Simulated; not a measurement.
# Ni2C2O6, PBE +U: a self-consistent calculation at fixed positions

Program: an electronic-structure code (development build), plane waves with its own PAW datasets. The cell is strained, with displaced atoms. It was generated, and needn't be a real material.

## Input

Lengths are in Å, energies in eV and positions fractional. Keys for the starting density, mixing and convergence are left out.

```yaml
crystal:
  lattice:
    - [2.250612, 3.920677, -9.0e-06]
    - [-2.274269, 3.934335, -0.001676]
    - [-2.264604, 1.314956, 4.825858]
  symmetry: { detect: false, time_reversal: true }
  atoms:
    - { symbol: Ni, position: [0.0118, 0.989016, 0.999171], spin: 2.0 }
    - { symbol: Ni, position: [0.49005, 0.007032, 0.509914], spin: 2.0 }
    - { symbol: C, position: [0.222605, 0.51734, 0.726519] }
    - { symbol: C, position: [0.75714, 0.48988, 0.27182] }
    - { symbol: O, position: [0.548213, 0.229149, 0.758124] }
    - { symbol: O, position: [0.241249, 0.775441, 0.741074] }
    - { symbol: O, position: [0.986612, 0.490707, 0.754399] }
    - { symbol: O, position: [0.460164, 0.80829, 0.234423] }
    - { symbol: O, position: [0.72543, 0.232859, 0.272025] }
    - { symbol: O, position: [0.012395, 0.533866, 0.258837] }
kpoints:
  mp_grid: { grid: [5, 5, 4], shift: [0.5, 0.0, 0.5] }
magnetization:
  spin_polarized: true
scf:
  occupations: { method: fermi_dirac }
  lower_state_search: standard
hamiltonian:
  pseudopotentials: { kind: paw }
  xc: pbe
  hubbard:
    projectors: all-electron-ortho-atomic
    sites: [{ species: Ni, l: d, u: 4.82, j: 0.76 }]
basis:
  ecutwfc: 420
```

## Result

- Free energy: -15579.3002 eV per cell, -1557.9300 eV per atom (its zero depends on the PAW datasets)
- Energy extrapolated to zero smearing: -15579.3002 eV per cell
- Valence electrons: 80
- k-points at the start of the run: 50
- Spin: collinear
- Total spin moment of the cell: about 0.0 μB

Electrons near each atom are the smooth valence density's integral over a sphere (radii in Å: Ni 1.38, C 1.06, O 0.95). The spheres may overlap, only waves up to 11 Å⁻¹ are summed, and the values aren't ionic charges. The spin moments are the program's own, from other spheres that don't overlap.

| Atom | Electrons | Spin moment, μB |
|---|---|---|
| Ni 1 | 17.74 | 1.66 |
| Ni 2 | 17.62 | -1.66 |
| C 3 | 6.66 | 0.00 |
| C 4 | 6.11 | 0.00 |
| O 5 | 5.96 | -0.01 |
| O 6 | 6.09 | 0.00 |
| O 7 | 6.25 | 0.00 |
| O 8 | 5.98 | 0.00 |
| O 9 | 6.05 | 0.00 |
| O 10 | 6.05 | -0.01 |

Long-wave Fourier components of the smooth valence density, as the integral over the cell of the density times exp(-iG·r), in electrons:

| h k l | d, Å | Re | Im |
|---|---|---|---|
| 0 0 1 | 4.827 | -1.20 | 1.14 |
| 0 1 1 | 3.793 | 1.66 | 2.23 |
| 1 1 0 | 3.791 | 0.27 | 1.13 |
| 1 0 0 | 3.776 | 0.27 | -1.77 |
| 0 1 0 | 3.456 | 18.0 | 0.89 |
| 1 1 1 | 3.452 | 17.4 | 0.13 |
| 1 0 -1 | 3.440 | 16.9 | -1.07 |
| 1 1 -1 | 2.662 | 32.9 | -0.56 |
| 0 1 2 | 2.662 | 36.2 | -2.47 |
| 1 0 1 | 2.657 | 33.1 | -0.07 |
| 0 0 2 | 2.413 | -1.57 | -0.51 |
| 0 1 -1 | 2.333 | -0.01 | 1.69 |
| 1 1 2 | 2.330 | -0.63 | 0.38 |
| 1 0 -2 | 2.327 | 2.28 | -3.95 |

This state isn't known to be the ground state.
